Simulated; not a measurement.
# PCe3In, PBE: a self-consistent calculation at fixed positions

Program: an electronic-structure code (development build), plane waves with its own PAW datasets. The cell is a known structure type with other elements put in, then strained and with its atoms displaced. It was generated, and needn't be a real material.

## Input

Lengths are in Å, energies in eV and positions fractional. Keys for the starting density, mixing and convergence are left out.

```yaml
crystal:
  lattice:
    - [5.057373, -0.006411, 0.01211]
    - [-0.006411, 5.044, 0.008842]
    - [0.01211, 0.008842, 5.165983]
  atoms:
    - { symbol: P, position: [0.531599, 0.483389, 0.51292] }
    - { symbol: Ce, position: [0.490129, 0.497908, 0.001064] }
    - { symbol: Ce, position: [0.998878, 0.520534, 0.510869] }
    - { symbol: Ce, position: [0.479303, 0.005342, 0.515599] }
    - { symbol: In, position: [0.00893, 0.986184, 0.013303] }
kpoints:
  mp_grid: { grid: [4, 4, 4], shift: [0.0, 0.5, 0.0] }
magnetization:
  spin_polarized: false
scf:
  occupations: { method: fermi_dirac }
  lower_state_search: "off"
hamiltonian:
  pseudopotentials: { kind: paw }
  xc: pbe
basis:
  ecutwfc: 420
```

## Result

- Free energy: -26082.0627 eV per cell, -5216.4125 eV per atom (its zero depends on the PAW datasets)
- Energy extrapolated to zero smearing: -26081.8514 eV per cell
- Valence electrons: 54
- k-points at the start of the run: 32
- Spin: not polarised

Electrons near each atom are the smooth valence density's integral over a sphere (radii in Å: P 1.39, Ce 1.40, In 1.40). The spheres may overlap, only waves up to 11 Å⁻¹ are summed, and the values aren't ionic charges.

| Atom | Electrons |
|---|---|
| P 1 | 5.53 |
| Ce 2 | 9.50 |
| Ce 3 | 9.59 |
| Ce 4 | 9.57 |
| In 5 | 11.45 |

Long-wave Fourier components of the smooth valence density, as its integral over the cell times exp(-iG·r), in electrons:

| h k l | d, Å | Re | Im |
|---|---|---|---|
| 0 0 1 | 5.166 | -1.49 | 0.77 |
| 1 0 0 | 5.057 | -1.29 | -1.40 |
| 0 1 0 | 5.044 | -1.38 | 1.21 |
| 1 0 1 | 3.623 | 5.31 | -1.76 |
| 0 1 1 | 3.615 | 5.41 | -0.34 |
| 1 0 -1 | 3.605 | 5.32 | 0.42 |
| 0 1 -1 | 3.603 | 5.30 | 1.14 |
| 1 -1 0 | 3.576 | 5.34 | -3.50 |
| 1 1 0 | 3.567 | 5.45 | 0.61 |
| 1 1 1 | 2.943 | 18.7 | -0.60 |
| 1 -1 1 | 2.941 | 18.7 | -0.19 |
| 1 -1 -1 | 2.939 | 18.6 | 2.22 |
| 1 1 -1 | 2.927 | 18.5 | 1.81 |
| 0 0 2 | 2.583 | 17.6 | -2.48 |

This state isn't known to be the ground state.
